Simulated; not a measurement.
# ErFe2, PBE0: a self-consistent calculation at fixed positions

Program: an electronic-structure code (development build), plane waves with its own PAW datasets. The cell is a known structure type with other elements put in, at an estimated volume. It was generated, and needn't be a real material.

## Input

Lengths are in Å, energies in eV and positions fractional. Keys for the starting density, mixing and convergence are left out.

```yaml
crystal:
  lattice:
    - [3.87774009, 0.0, 0.0]
    - [-1.93887004, 3.35822443, 0.0]
    - [0.0, 0.0, 3.83012704]
  atoms:
    - { symbol: Er, position: [0.0, 0.0, 0.0], spin: 3.0 }
    - { symbol: Fe, position: [0.3333, 0.6667, 0.5], spin: -4.0 }
    - { symbol: Fe, position: [0.6666, 0.3333, 0.5], spin: 4.0 }
kpoints:
  mp_grid: { grid: [5, 5, 5], shift: [0, 0, 0] }
magnetization:
  spin_polarized: true
scf:
  occupations: { method: fermi_dirac, width: 0.0388 }
hamiltonian:
  pseudopotentials: { kind: paw }
  xc: pbe0
basis:
  ecutwfc: 420
```

## Result

- Free energy: -21042.3915 eV per cell, -7014.1305 eV per atom (its zero depends on the PAW datasets)
- Energy extrapolated to zero smearing: -21042.3915 eV per cell
- Valence electrons: 54
- k-points at the start of the run: 39
- Spin: collinear
- Total spin moment of the cell: about -1.4 μB

Electrons near each atom are the smooth valence density's integral over a sphere (radii in Å: Er 1.40, Fe 1.40). The spheres may overlap, only waves up to 11 Å⁻¹ are summed, and the values aren't ionic charges. The spin moments are the program's own, from other spheres that don't overlap.

| Atom | Electrons | Spin moment, μB |
|---|---|---|
| Er 1 | 19.92 | 3.39 |
| Fe 2 | 16.01 | -2.74 |
| Fe 3 | 16.01 | -2.74 |

Long-wave Fourier components of the smooth valence density, as its integral over the cell times exp(-iG·r), in electrons:

| h k l | d, Å | Re | Im |
|---|---|---|---|
| 0 0 1 | 3.830 | -9.31 | 0.00 |
| 0 1 0 | 3.358 | 3.31 | 0.00 |
| 1 0 0 | 3.358 | 3.28 | 0.00 |
| 1 -1 0 | 3.358 | 3.28 | 0.00 |
| 0 1 1 | 2.525 | 22.8 | 0.00 |
| 0 1 -1 | 2.525 | 22.8 | 0.00 |
| 1 0 1 | 2.525 | 22.8 | 0.00 |
| 1 0 -1 | 2.525 | 22.8 | 0.00 |
| 1 -1 1 | 2.525 | 22.8 | 0.00 |
| 1 -1 -1 | 2.525 | 22.8 | 0.00 |
| 1 1 0 | 1.939 | 25.8 | 0.01 |
| 1 -2 0 | 1.939 | 25.8 | 0.01 |
| 2 -1 0 | 1.939 | 25.9 | 0.01 |
| 0 0 2 | 1.915 | 25.8 | 0.00 |

This state isn't known to be the ground state. A hybrid can settle in a wrong state on a partly filled d or f shell, so these values are doubtful.
